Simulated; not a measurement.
# Cu2Te2, PBE +U: a self-consistent calculation at fixed positions

Program: an electronic-structure code (development build), plane waves with its own PAW datasets. The cell is a known structure type with other elements put in, at an estimated volume. It was generated, and needn't be a real material.

## Input

Lengths are in Å, energies in eV and positions fractional. Keys for the starting density, mixing and convergence are left out.

```yaml
crystal:
  lattice:
    - [5.74369523, 2.87184762, 2.87184762]
    - [2.87184762, 5.74369523, 2.87184762]
    - [2.87184762, 2.87184762, 5.74369523]
  atoms:
    - { symbol: Cu, position: [0.0, 0.0, 0.0], spin: 1.0 }
    - { symbol: Cu, position: [0.5, 0.5, 0.5], spin: 1.0 }
    - { symbol: Te, position: [0.25, 0.25, 0.25] }
    - { symbol: Te, position: [0.75, 0.75, 0.75] }
kpoints:
  mp_grid: { grid: [5, 5, 5], shift: [0.0, 0.0, 0.0] }
magnetization:
  spin_polarized: true
scf:
  occupations: { method: fermi_dirac, width: 0.03 }
hamiltonian:
  pseudopotentials: { kind: paw }
  xc: pbe
  hubbard:
    projectors: all-electron-ortho-atomic
    sites: [{ species: Cu, l: d, u_eff: 2.61 }]
basis:
  ecutwfc: 420
```

## Result

- Free energy: -27209.3325 eV per cell, -6802.3331 eV per atom (its zero depends on the PAW datasets)
- Energy extrapolated to zero smearing: -27209.3297 eV per cell
- Valence electrons: 70
- k-points at the start of the run: 19
- Spin: collinear, with every site's spin moment under 0.01 μB

Electrons near each atom are the smooth valence density's integral over a sphere (radii in Å: Cu 1.40, Te 1.40). The spheres may overlap, only waves up to 11 Å⁻¹ are summed, and the values aren't ionic charges.

| Atom | Electrons |
|---|---|
| Cu 1 | 18.25 |
| Cu 2 | 18.25 |
| Te 3 | 13.90 |
| Te 4 | 13.90 |

Long-wave Fourier components of the smooth valence density, as the integral over the cell of the density times exp(-iG·r), in electrons:

| h k l | d, Å | Re | Im |
|---|---|---|---|
| 2 2 2 | 3.316 | 10.1 | 0.00 |
| 0 1 1 | 3.316 | 10.1 | 0.00 |
| 1 0 1 | 3.316 | 10.1 | 0.00 |
| 1 1 0 | 3.316 | 10.1 | 0.00 |
| 2 1 1 | 2.872 | 46.4 | 0.00 |
| 1 1 2 | 2.872 | 46.4 | 0.00 |
| 1 2 1 | 2.872 | 46.4 | 0.00 |
| 2 3 3 | 2.031 | 35.3 | 0.00 |
| 3 2 3 | 2.031 | 35.3 | 0.00 |
| 3 3 2 | 2.031 | 35.3 | 0.00 |
| 1 0 -1 | 2.031 | 35.3 | 0.00 |
| 1 -1 0 | 2.031 | 35.3 | 0.00 |
| 0 1 -1 | 2.031 | 35.3 | 0.00 |
| 3 3 4 | 1.732 | 10.4 | 0.00 |

This state isn't known to be the ground state.
